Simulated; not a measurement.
# Mn2Ca2N2, a composed functional: a self-consistent calculation at fixed positions

Program: an electronic-structure code (development build), plane waves with its own PAW datasets. The cell is a known structure type with other elements put in, at an estimated volume. It was generated, and needn't be a real material.

## Input

Lengths are in Å, energies in eV and positions fractional. Keys for the starting density, mixing and convergence are left out.

```yaml
crystal:
  lattice:
    - [3.494688, 0.0, 0.0]
    - [0.0, 3.494688, 0.0]
    - [0.0, 0.0, 7.398558]
  atoms:
    - { symbol: Mn, position: [0.0, 0.5, 0.0839], spin: 4.5 }
    - { symbol: Mn, position: [0.5, 0.0, 0.9161], spin: -4.5 }
    - { symbol: Ca, position: [0.0, 0.5, 0.6503] }
    - { symbol: Ca, position: [0.5, 0.0, 0.3497] }
    - { symbol: "N", position: [0.0, 0.5, 0.33] }
    - { symbol: "N", position: [0.5, 0.0, 0.67] }
kpoints:
  mp_grid: { grid: [5, 5, 3], shift: [0, 0, 0] }
magnetization:
  spin_polarized: true
scf:
  occupations: { method: fermi_dirac, width: 0.0671 }
hamiltonian:
  pseudopotentials: { kind: paw }
  xc:
    exchange: pbe
    correlation: pbe
    exx: { coeff: 0.429, omega: 0.102 }
basis:
  ecutwfc: 420
```

## Result

- Free energy: -12203.2306 eV per cell, -2033.8718 eV per atom (its zero depends on the PAW datasets)
- Energy extrapolated to zero smearing: -12203.2306 eV per cell
- Valence electrons: 60
- k-points at the start of the run: 12
- Spin: collinear
- Total spin moment of the cell: about 0.0 μB

Electrons near each atom are the smooth valence density's integral over a sphere (radii in Å: Mn 1.40, Ca 1.40, N 1.02). The spheres may overlap, only waves up to 11 Å⁻¹ are summed, and the values aren't ionic charges. The spin moments are the program's own, from other spheres that don't overlap.

| Atom | Electrons | Spin moment, μB |
|---|---|---|
| Mn 1 | 14.55 | 3.47 |
| Mn 2 | 14.55 | -3.47 |
| Ca 3 | 8.66 | 0.01 |
| Ca 4 | 8.66 | -0.01 |
| N 5 | 4.96 | -0.06 |
| N 6 | 4.96 | 0.06 |

Long-wave Fourier components of the smooth valence density, as its integral over the cell times exp(-iG·r), in electrons:

| h k l | d, Å | Re | Im |
|---|---|---|---|
| 0 0 1 | 7.399 | 8.97 | 0.00 |
| 0 0 2 | 3.699 | 2.74 | 0.00 |
| 0 1 1 | 3.160 | 0.00 | 7.62 |
| 0 1 -1 | 3.160 | 0.00 | -7.62 |
| 1 0 1 | 3.160 | 0.00 | -7.62 |
| 1 0 -1 | 3.160 | 0.00 | 7.62 |
| 0 1 2 | 2.540 | 0.00 | 20.1 |
| 0 1 -2 | 2.540 | 0.00 | -20.1 |
| 1 0 2 | 2.540 | 0.00 | -20.1 |
| 1 0 -2 | 2.540 | 0.00 | 20.1 |
| 1 1 0 | 2.471 | -33.3 | 0.00 |
| 1 -1 0 | 2.471 | -33.3 | 0.00 |
| 0 0 3 | 2.466 | 14.7 | 0.00 |
| 1 1 1 | 2.344 | -7.19 | 0.00 |

This state isn't known to be the ground state.
